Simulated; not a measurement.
# Ru5Tm, r2SCAN: a self-consistent calculation at fixed positions

Program: an electronic-structure code (development build), plane waves with its own PAW datasets. The cell is a known structure type with other elements put in, at an estimated volume. It was generated, and needn't be a real material.

## Input

Lengths are in Å, energies in eV and positions fractional. Keys for the starting density, mixing and convergence are left out.

```yaml
crystal:
  lattice:
    - [5.18863, 0.0, 0.0]
    - [-2.594315, 4.493489, 0.0]
    - [0.0, 0.0, 4.261246]
  atoms:
    - { symbol: Ru, position: [0.5, 0.0, 0.5] }
    - { symbol: Ru, position: [0.5, 0.5, 0.5] }
    - { symbol: Ru, position: [0.0, 0.5, 0.5] }
    - { symbol: Tm, position: [0.0, 0.0, 0.0] }
    - { symbol: Ru, position: [0.3333, 0.6667, 0.0] }
    - { symbol: Ru, position: [0.6666, 0.3333, 0.0] }
kpoints:
  mp_grid: { grid: [4, 4, 4], shift: [0.0, 0.0, 0.5] }
magnetization:
  spin_polarized: false
scf:
  occupations: { method: fermi_dirac }
hamiltonian:
  pseudopotentials: { kind: paw }
  xc: r2scan
basis:
  ecutwfc: 500
```

## Result

- Free energy: -42374.3095 eV per cell, -7062.3849 eV per atom (its zero depends on the PAW datasets)
- Energy extrapolated to zero smearing: -42374.0303 eV per cell
- Valence electrons: 103
- k-points at the start of the run: 32 (the crystal's symmetry wasn't imposed)
- Spin: not polarised

Electrons near each atom are the smooth valence density's integral over a sphere (radii in Å: Ru 1.40, Tm 1.40). The spheres may overlap, only waves up to 11 Å⁻¹ are summed, and the values aren't ionic charges.

| Atom | Electrons |
|---|---|
| Ru 1 | 15.41 |
| Ru 2 | 15.40 |
| Ru 3 | 15.40 |
| Tm 4 | 20.89 |
| Ru 5 | 15.33 |
| Ru 6 | 15.33 |

Long-wave Fourier components of the smooth valence density, as its integral over the cell times exp(-iG·r), in electrons:

| h k l | d, Å | Re | Im |
|---|---|---|---|
| 0 1 0 | 4.494 | -6.26 | 0.00 |
| 1 0 0 | 4.494 | -6.27 | 0.00 |
| 1 -1 0 | 4.494 | -6.27 | 0.00 |
| 0 0 1 | 4.261 | 6.29 | 0.00 |
| 0 1 1 | 3.092 | 16.0 | 0.00 |
| 0 1 -1 | 3.092 | 16.0 | 0.00 |
| 1 0 1 | 3.092 | 16.0 | 0.00 |
| 1 0 -1 | 3.092 | 16.0 | 0.00 |
| 1 -1 1 | 3.092 | 16.0 | 0.00 |
| 1 -1 -1 | 3.092 | 16.0 | 0.00 |
| 1 1 0 | 2.594 | 22.5 | 0.01 |
| 1 -2 0 | 2.594 | 22.5 | 0.01 |
| 2 -1 0 | 2.594 | 22.5 | 0.01 |
| 0 2 0 | 2.247 | 26.6 | 0.00 |

This state isn't known to be the ground state.
